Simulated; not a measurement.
# Co2O4, LDA +U with spin-orbit coupling: a self-consistent calculation at fixed positions

Program: an electronic-structure code (development build), plane waves with its own PAW datasets. The cell is a known structure type with other elements put in, at an estimated volume. It was generated, and needn't be a real material.

## Input

Lengths are in Å, energies in eV and positions fractional. Keys for the starting density, mixing and convergence are left out.

```yaml
crystal:
  lattice:
    - [4.3812739, 0.0, 0.0]
    - [0.0, 4.3812739, 0.0]
    - [0.0, 0.0, 2.88003775]
  atoms:
    - { symbol: Co, position: [0.0, 0.0, 0.0] }
    - { symbol: Co, position: [0.5, 0.5, 0.5] }
    - { symbol: O, position: [0.304, 0.304, 0.0] }
    - { symbol: O, position: [0.696, 0.696, 0.0] }
    - { symbol: O, position: [0.804, 0.196, 0.5] }
    - { symbol: O, position: [0.196, 0.804, 0.5] }
kpoints:
  mp_grid: { grid: [4, 4, 6], shift: [0.5, 0.5, 0.0] }
magnetization:
  noncollinear: true
  spin_orbit: true
scf:
  occupations: { method: gaussian, width: 0.0331 }
hamiltonian:
  pseudopotentials: { kind: paw_fr }
  xc: lda
  hubbard:
    projectors: all-electron-ortho-atomic
    sites: [{ species: Co, l: d, u_eff: 5.59 }]
    double_counting: amf
basis:
  ecutwfc: 420
```

## Result

- Free energy: -12345.9463 eV per cell, -2057.6577 eV per atom (its zero depends on the PAW datasets)
- Energy extrapolated to zero smearing: -12345.9446 eV per cell
- Valence electrons: 58
- k-points at the start of the run: 12
- Spin: spinor wavefunctions, with every site's spin moment under 0.01 μB

Electrons near each atom are the smooth valence density's integral over a sphere (radii in Å: Co 1.39, O 0.95). The spheres may overlap, only waves up to 11 Å⁻¹ are summed, and the values aren't ionic charges.

| Atom | Electrons |
|---|---|
| Co 1 | 17.97 |
| Co 2 | 17.97 |
| O 3 | 5.61 |
| O 4 | 5.61 |
| O 5 | 5.61 |
| O 6 | 5.61 |

Eigenvalues of the Hubbard occupation matrices (spin and orbital together):

- Co 1 3d: 0.35 0.35 0.38 0.38 0.92 0.92 0.94 0.94 0.99 0.99
- Co 2 3d: 0.35 0.35 0.38 0.38 0.92 0.92 0.94 0.94 0.99 0.99

Long-wave Fourier components of the smooth valence density, as the integral over the cell of the density times exp(-iG·r), in electrons:

| h k l | d, Å | Re | Im |
|---|---|---|---|
| 1 1 0 | 3.098 | 27.0 | 0.00 |
| 1 -1 0 | 3.098 | 27.0 | 0.00 |
| 0 1 1 | 2.407 | 16.9 | 0.00 |
| 0 1 -1 | 2.407 | 16.9 | 0.00 |
| 1 0 1 | 2.407 | 16.9 | 0.00 |
| 1 0 -1 | 2.407 | 16.9 | 0.00 |
| 0 2 0 | 2.191 | 10.1 | 0.00 |
| 2 0 0 | 2.191 | 10.1 | 0.00 |
| 1 1 1 | 2.109 | -11.2 | 0.00 |
| 1 1 -1 | 2.109 | -11.2 | 0.00 |
| 1 -1 1 | 2.109 | 11.2 | 0.00 |
| 1 -1 -1 | 2.109 | 11.2 | 0.00 |
| 1 2 0 | 1.959 | 6.86 | 0.00 |
| 1 -2 0 | 1.959 | -6.86 | 0.00 |

A later search on this cell and these settings reached a lower state, so the state above isn't the ground state.
